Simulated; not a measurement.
# ORe, PBE: a self-consistent calculation at fixed positions

Program: an electronic-structure code (development build), plane waves with its own PAW datasets. The system is an isolated atom, molecule or cluster in a periodic box.

## Input

Lengths are in Å, energies in eV and positions fractional. Keys for the starting density, mixing and convergence are left out.

```yaml
crystal:
  lattice:
    - [11.470277, 0.0, 0.0]
    - [0.0, 6.749025, 0.0]
    - [0.0, 0.0, 9.785185]
  atoms:
    - { symbol: O, position: [0.274941, 0.193325, 0.43025] }
    - { symbol: Re, position: [0.529862, 0.257915, 0.468177] }
kpoints:
  mp_grid: { grid: [1, 1, 1], shift: [0.0, 0.0, 0.0] }
magnetization:
  spin_polarized: false
scf:
  occupations: { method: fermi_dirac }
  lower_state_search: "off"
hamiltonian:
  pseudopotentials: { kind: paw }
  xc: pbe
basis:
  ecutwfc: 420
```

## Result

- Free energy: -11419.7913 eV per cell, -5709.8956 eV per atom (its zero depends on the PAW datasets)
- Energy extrapolated to zero smearing: -11419.4657 eV per cell
- Valence electrons: 21
- k-points at the start of the run: 1
- Spin: not polarised

Electrons near each atom are the smooth valence density's integral over a sphere (radii in Å: O 0.95, Re 1.40). The spheres may overlap, only waves up to 11 Å⁻¹ are summed, and the values aren't ionic charges.

| Atom | Electrons |
|---|---|
| O 1 | 5.12 |
| Re 2 | 12.79 |

Long-wave Fourier components of the smooth valence density, as its integral over the cell times exp(-iG·r), in electrons:

| h k l | d, Å | Re | Im |
|---|---|---|---|
| 1 0 0 | 11.470 | -14.8 | -3.48 |
| 0 0 1 | 9.785 | -18.9 | -5.30 |
| 1 0 1 | 7.444 | 11.5 | 5.88 |
| 1 0 -1 | 7.444 | 15.5 | -0.06 |
| 0 1 0 | 6.749 | 1.40 | -18.2 |
| 1 1 0 | 5.817 | -2.72 | 10.8 |
| 1 -1 0 | 5.817 | 3.26 | -14.9 |
| 2 0 0 | 5.735 | 6.11 | -2.70 |
| 0 1 1 | 5.556 | -5.80 | 15.8 |
| 0 1 -1 | 5.556 | 3.41 | 17.2 |
| 1 1 1 | 5.000 | 4.01 | -8.34 |
| 1 1 -1 | 5.000 | 0.44 | -11.8 |
| 1 -1 1 | 5.000 | -6.17 | 11.9 |
| 1 -1 -1 | 5.000 | 0.65 | 15.3 |

This state isn't known to be the ground state.
